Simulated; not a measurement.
# SrSiS5, PBE: a self-consistent calculation at fixed positions

Program: an electronic-structure code (development build), plane waves with its own PAW datasets. The cell is a crystal's, with a point defect. It was generated, and needn't be a real material.

## Input

Lengths are in Å, energies in eV and positions fractional. Keys for the starting density, mixing and convergence are left out.

```yaml
crystal:
  lattice:
    - [4.19699, 2.258617, 2.774895]
    - [-4.305672, 2.464163, 2.758969]
    - [0.123667, -4.610461, 2.663551]
  atoms:
    - { symbol: Sr, position: [0.486147, 0.493083, 0.502465] }
    - { symbol: Si, position: [0.998352, 0.010635, 0.007317] }
    - { symbol: S, position: [0.270754, 0.920336, 0.272305] }
    - { symbol: S, position: [0.247305, 0.26887, 0.907977] }
    - { symbol: S, position: [0.907173, 0.270013, 0.273963] }
    - { symbol: S, position: [0.726868, 0.071605, 0.729841] }
    - { symbol: S, position: [0.703363, 0.722683, 0.080826] }
kpoints:
  mp_grid: { grid: [4, 3, 4], shift: [0.5, 0.5, 0.0] }
magnetization:
  spin_polarized: false
scf:
  occupations: { method: fermi_dirac }
  lower_state_search: "off"
hamiltonian:
  pseudopotentials: { kind: paw }
  xc: pbe
basis:
  ecutwfc: 420
```

## Result

- Free energy: -8691.8418 eV per cell, -1241.6917 eV per atom (its zero depends on the PAW datasets)
- Energy extrapolated to zero smearing: -8691.7453 eV per cell
- Valence electrons: 44
- k-points at the start of the run: 24
- Spin: not polarised

Electrons near each atom are the smooth valence density's integral over a sphere (radii in Å: Sr 1.40, Si 1.40, S 1.32). The spheres may overlap, only waves up to 11 Å⁻¹ are summed, and the values aren't ionic charges.

| Atom | Electrons |
|---|---|
| Sr 1 | 7.98 |
| Si 2 | 4.71 |
| S 3 | 5.24 |
| S 4 | 5.39 |
| S 5 | 5.32 |
| S 6 | 5.25 |
| S 7 | 5.21 |

Long-wave Fourier components of the smooth valence density, as its integral over the cell times exp(-iG·r), in electrons:

| h k l | d, Å | Re | Im |
|---|---|---|---|
| 0 1 0 | 5.530 | 1.64 | -5.08 |
| 1 0 0 | 5.415 | -3.44 | 1.74 |
| 0 0 1 | 5.233 | 1.26 | -4.35 |
| 1 -1 0 | 4.247 | 9.18 | 4.59 |
| 0 1 -1 | 4.162 | 2.56 | 0.30 |
| 1 0 -1 | 3.991 | 8.21 | 3.13 |
| 1 1 0 | 3.576 | 4.27 | -3.50 |
| 1 0 1 | 3.570 | 4.50 | -2.22 |
| 0 1 1 | 3.520 | 8.53 | 0.99 |
| 1 -1 1 | 3.365 | -0.66 | 2.53 |
| 1 1 -1 | 3.238 | -0.07 | 0.57 |
| 1 -1 -1 | 3.234 | 4.58 | -1.99 |
| 0 2 0 | 2.765 | 1.06 | 0.64 |
| 1 1 1 | 2.732 | -13.5 | -2.36 |

This state isn't known to be the ground state.
